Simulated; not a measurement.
# CuS2, HSE06: a self-consistent calculation at fixed positions

Program: an electronic-structure code (development build), plane waves with its own PAW datasets. The cell is a known structure type with other elements put in, at an estimated volume. It was generated, and needn't be a real material.

## Input

Lengths are in Å, energies in eV and positions fractional. Keys for the starting density, mixing and convergence are left out.

```yaml
crystal:
  lattice:
    - [1.55132159, 2.68696808, 0.0]
    - [-1.55132159, 2.68696808, 0.0]
    - [-1.55132159, 0.89565304, 5.99909948]
  atoms:
    - { symbol: Cu, position: [0.0, 0.0, 0.0], spin: 1.0 }
    - { symbol: S, position: [0.25, 0.5, 0.75], spin: 0.0 }
    - { symbol: S, position: [0.417, 0.166, 0.251], spin: 0.0 }
kpoints:
  mp_grid: { grid: [4, 4, 2], shift: [0, 0, 0] }
magnetization:
  spin_polarized: true
scf:
  occupations: { method: gaussian, width: 0.0414 }
hamiltonian:
  pseudopotentials: { kind: paw }
  xc: hse06
basis:
  ecutwfc: 420
```

## Result

The hybrid ran on the mesh above. Its free energy and density were then corrected to a 7×7×3 mesh, by adding the change that a PBE run showed between the two meshes.

- Free energy: -8427.4232 eV per cell, -2809.1411 eV per atom (its zero depends on the PAW datasets)
- Valence electrons: 31
- k-points at the start of the run: 14
- Spin: collinear
- Total spin moment of the cell: about 0.0 μB

Electrons near each atom are the smooth valence density's integral over a sphere (radii in Å: Cu 1.40, S 1.32). The spheres may overlap, only waves up to 11 Å⁻¹ are summed, and the values aren't ionic charges. The spin moments are the program's own, from other spheres that don't overlap.

| Atom | Electrons | Spin moment, μB |
|---|---|---|
| Cu 1 | 19.10 | 0.03 |
| S 2 | 5.16 | 0.03 |
| S 3 | 5.15 | 0.04 |

Long-wave Fourier components of the smooth valence density, as its integral over the cell times exp(-iG·r), in electrons:

| h k l | d, Å | Re | Im |
|---|---|---|---|
| 0 0 1 | 5.999 | 17.5 | 0.00 |
| 0 0 2 | 2.999 | 9.38 | 0.03 |
| 0 1 1 | 2.658 | 12.0 | -2.96 |
| 1 0 0 | 2.658 | 12.0 | -2.96 |
| 1 1 0 | 2.658 | 12.0 | 2.96 |
| 0 1 0 | 2.575 | 12.5 | -1.60 |
| 1 1 1 | 2.575 | 12.5 | 1.60 |
| 1 0 -1 | 2.575 | 12.5 | -1.60 |
| 0 1 2 | 2.307 | 13.3 | 1.15 |
| 1 0 1 | 2.307 | 13.3 | 1.15 |
| 1 1 -1 | 2.307 | 13.3 | -1.15 |
| 0 1 -1 | 2.153 | 12.9 | 1.59 |
| 1 1 2 | 2.153 | 12.9 | -1.60 |
| 1 0 -2 | 2.153 | 12.9 | 1.60 |

This state isn't known to be the ground state.
